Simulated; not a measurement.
# C2Mn2Na2, BLYP +U: a self-consistent calculation at fixed positions

Program: an electronic-structure code (development build), plane waves with its own PAW datasets. The cell is a known structure type with other elements put in, then strained and with its atoms displaced. It was generated, and needn't be a real material.

## Input

Lengths are in Å, energies in eV and positions fractional. Keys for the starting density, mixing and convergence are left out.

```yaml
crystal:
  lattice:
    - [3.847586, -0.078057, 0.060198]
    - [-0.078057, 3.753373, -0.036801]
    - [0.101289, -0.061921, 6.179718]
  atoms:
    - { symbol: C, position: [0.051065, 0.519949, 0.227551] }
    - { symbol: C, position: [0.496915, 0.985972, 0.747184] }
    - { symbol: Mn, position: [0.990762, 0.963089, 0.00963] }
    - { symbol: Mn, position: [0.453238, 0.516422, 0.978038] }
    - { symbol: Na, position: [0.029972, 0.438748, 0.664161] }
    - { symbol: Na, position: [0.499238, 0.978467, 0.317825] }
kpoints:
  mp_grid: { grid: [5, 5, 3], shift: [0.5, 0.0, 0.0] }
magnetization:
  spin_polarized: false
scf:
  occupations: { method: fermi_dirac }
  lower_state_search: "off"
hamiltonian:
  pseudopotentials: { kind: paw }
  xc: blyp
  hubbard:
    projectors: all-electron-ortho-atomic
    sites: [{ species: Mn, l: d, u_eff: 3.34 }]
basis:
  ecutwfc: 420
```

## Result

- Free energy: -11281.4699 eV per cell, -1880.2450 eV per atom (its zero depends on the PAW datasets)
- Energy extrapolated to zero smearing: -11281.4439 eV per cell
- Valence electrons: 56
- k-points at the start of the run: 38
- Spin: not polarised

Electrons near each atom are the smooth valence density's integral over a sphere (radii in Å: C 1.06, Mn 1.40, Na 1.40). The spheres may overlap, only waves up to 11 Å⁻¹ are summed, and the values aren't ionic charges.

| Atom | Electrons |
|---|---|
| C 1 | 3.43 |
| C 2 | 3.36 |
| Mn 3 | 14.42 |
| Mn 4 | 14.50 |
| Na 5 | 8.44 |
| Na 6 | 8.46 |

Eigenvalues of the Hubbard occupation matrices (for one spin):

- Mn 3 3d: 0.19 0.27 0.73 0.82 0.89
- Mn 4 3d: 0.19 0.37 0.66 0.83 0.86

Long-wave Fourier components of the smooth valence density, as its integral over the cell times exp(-iG·r), in electrons:

| h k l | d, Å | Re | Im |
|---|---|---|---|
| 0 0 1 | 6.177 | 19.8 | 0.68 |
| 1 0 0 | 3.844 | 0.22 | -5.15 |
| 0 1 0 | 3.751 | 0.23 | 2.82 |
| 1 0 1 | 3.310 | 1.07 | 2.99 |
| 0 1 -1 | 3.233 | -3.24 | 13.2 |
| 1 0 -1 | 3.218 | -0.51 | -6.97 |
| 0 1 1 | 3.179 | 3.04 | -4.05 |
| 0 0 2 | 3.088 | 8.23 | -0.04 |
| 1 -1 0 | 2.740 | 2.80 | 6.95 |
| 1 1 0 | 2.631 | 2.34 | 3.10 |
| 1 -1 1 | 2.539 | 20.2 | 1.72 |
| 1 -1 -1 | 2.472 | 24.6 | -1.74 |
| 1 0 2 | 2.445 | 1.49 | -14.4 |
| 1 1 1 | 2.428 | 23.7 | 6.22 |

This state isn't known to be the ground state.
